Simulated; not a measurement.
# O4Li2K, a composed functional: a self-consistent calculation at fixed positions

Program: an electronic-structure code (development build), plane waves with its own PAW datasets. The system is an isolated atom, molecule or cluster in a periodic box.

## Input

Lengths are in Å, energies in eV and positions fractional. Keys for the starting density, mixing and convergence are left out.

```yaml
crystal:
  lattice:
    - [13.965346, 0.0, 0.0]
    - [0.0, 14.530403, 0.0]
    - [0.0, 0.0, 14.221261]
  atoms:
    - { symbol: O, position: [0.658546869, 0.426933368, 0.613034334], spin: 0.1429 }
    - { symbol: O, position: [0.597862012, 0.666243883, 0.448943423], spin: 0.1429 }
    - { symbol: O, position: [0.5680145, 0.333756117, 0.343018238], spin: 0.1429 }
    - { symbol: Li, position: [0.528170298, 0.418298824, 0.656981762], spin: 0.1429 }
    - { symbol: Li, position: [0.360647573, 0.468068336, 0.571552309], spin: 0.1429 }
    - { symbol: O, position: [0.341453131, 0.500970214, 0.438808398], spin: 0.1429 }
    - { symbol: K, position: [0.53821426, 0.475156407, 0.468428095], spin: 0.1429 }
kpoints:
  mp_grid: { grid: [1, 1, 1], shift: [0.0, 0.0, 0.0] }
magnetization:
  spin_polarized: true
scf:
  occupations: { method: fermi_dirac }
hamiltonian:
  pseudopotentials: { kind: paw }
  xc:
    exchange: { pbe: { weight: 1.0, kappa: 0.869, mu: 0.2466 } }
    correlation: lyp
basis:
  ecutwfc: 420
```

## Result

- Free energy: -4224.8086 eV per cell, -603.5441 eV per atom (its zero depends on the PAW datasets)
- Energy extrapolated to zero smearing: -4224.6653 eV per cell
- Valence electrons: 39
- k-points at the start of the run: 1
- Spin: collinear
- Total spin moment of the cell: about 5.0 μB

Electrons near each atom are the smooth valence density's integral over a sphere (radii in Å: O 0.95, Li 1.40, K 1.40). The spheres may overlap, only waves up to 11 Å⁻¹ are summed, and the values aren't ionic charges. The spin moments are the program's own, from other spheres that don't overlap.

| Atom | Electrons | Spin moment, μB |
|---|---|---|
| O 1 | 5.29 | 0.82 |
| O 2 | 5.13 | 1.55 |
| O 3 | 5.14 | 1.50 |
| Li 4 | 2.67 | -0.02 |
| Li 5 | 2.61 | -0.02 |
| O 6 | 5.28 | 0.85 |
| K 7 | 7.84 | -0.01 |

Long-wave Fourier components of the smooth valence density, as its integral over the cell times exp(-iG·r), in electrons:

| h k l | d, Å | Re | Im |
|---|---|---|---|
| 0 1 0 | 14.530 | -31.0 | -5.78 |
| 0 0 1 | 14.221 | -31.6 | -3.86 |
| 1 0 0 | 13.965 | -29.5 | 6.65 |
| 0 1 1 | 10.164 | 25.8 | 3.27 |
| 0 1 -1 | 10.164 | 25.7 | 1.33 |
| 1 1 0 | 10.069 | 24.6 | 1.75 |
| 1 -1 0 | 10.069 | 21.3 | -7.59 |
| 1 0 1 | 9.964 | 22.4 | -0.13 |
| 1 0 -1 | 9.964 | 25.2 | -8.36 |
| 1 1 1 | 8.218 | -15.8 | -1.20 |
| 1 1 -1 | 8.218 | -22.6 | 0.51 |
| 1 -1 1 | 8.218 | -17.0 | 1.13 |
| 1 -1 -1 | 8.218 | -20.7 | 5.28 |
| 0 2 0 | 7.265 | 14.6 | 10.0 |

This state isn't known to be the ground state.
